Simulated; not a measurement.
# SnCoS4Cu2, PBE: a self-consistent calculation at fixed positions

Program: an electronic-structure code (development build), plane waves with its own PAW datasets. The cell is strained, with displaced atoms. It was generated, and needn't be a real material.

## Input

Lengths are in Å, energies in eV and positions fractional. Keys for the starting density, mixing and convergence are left out.

```yaml
crystal:
  lattice:
    - [-0.002172, 5.389533, -0.018263]
    - [5.435904, -0.002172, -0.005067]
    - [2.721932, 2.711939, -5.415627]
  atoms:
    - { symbol: Sn, position: [0.511922, 0.52091, 0.974874] }
    - { symbol: Co, position: [0.991277, 0.995741, 0.021414] }
    - { symbol: S, position: [0.420601, 0.367588, 0.71951] }
    - { symbol: S, position: [0.644746, 0.127821, 0.250498] }
    - { symbol: S, position: [0.865337, 0.894399, 0.736428] }
    - { symbol: S, position: [0.076342, 0.638822, 0.261489] }
    - { symbol: Cu, position: [0.73722, 0.220076, 0.49831] }
    - { symbol: Cu, position: [0.276493, 0.762082, 0.469283] }
kpoints:
  mp_grid: { grid: [4, 4, 4], shift: [0.5, 0.5, 0.0] }
magnetization:
  spin_polarized: false
scf:
  occupations: { method: fermi_dirac }
  lower_state_search: "off"
hamiltonian:
  pseudopotentials: { kind: paw }
  xc: pbe
basis:
  ecutwfc: 420
```

## Result

- Free energy: -28009.9679 eV per cell, -3501.2460 eV per atom (its zero depends on the PAW datasets)
- Energy extrapolated to zero smearing: -28009.8311 eV per cell
- Valence electrons: 93
- k-points at the start of the run: 32
- Spin: not polarised

Electrons near each atom are the smooth valence density's integral over a sphere (radii in Å: Sn 1.40, Co 1.39, S 1.32, Cu 1.40). The spheres may overlap, only waves up to 11 Å⁻¹ are summed, and the values aren't ionic charges.

| Atom | Electrons |
|---|---|
| Sn 1 | 12.41 |
| Co 2 | 16.65 |
| S 3 | 5.48 |
| S 4 | 5.55 |
| S 5 | 5.53 |
| S 6 | 5.42 |
| Cu 7 | 19.12 |
| Cu 8 | 18.49 |

Long-wave Fourier components of the smooth valence density, as its integral over the cell times exp(-iG·r), in electrons:

| h k l | d, Å | Re | Im |
|---|---|---|---|
| 0 0 1 | 5.404 | -9.50 | -3.87 |
| 0 1 1 | 4.860 | 3.76 | -1.67 |
| 0 1 0 | 4.853 | 9.31 | 1.77 |
| 1 0 1 | 4.836 | 5.56 | -3.84 |
| 1 0 0 | 4.810 | 0.15 | 4.40 |
| 1 -1 0 | 3.829 | -8.14 | 2.56 |
| 1 1 1 | 3.826 | -7.87 | -4.72 |
| 1 1 2 | 3.131 | 50.3 | -6.29 |
| 1 -1 1 | 3.129 | 49.5 | 11.4 |
| 1 -1 -1 | 3.119 | 49.7 | -15.1 |
| 1 1 0 | 3.113 | 50.1 | 10.7 |
| 0 1 2 | 3.006 | 1.58 | -4.69 |
| 1 0 2 | 3.005 | 5.91 | -5.17 |
| 0 1 -1 | 3.000 | -1.88 | 4.56 |

This state isn't known to be the ground state.
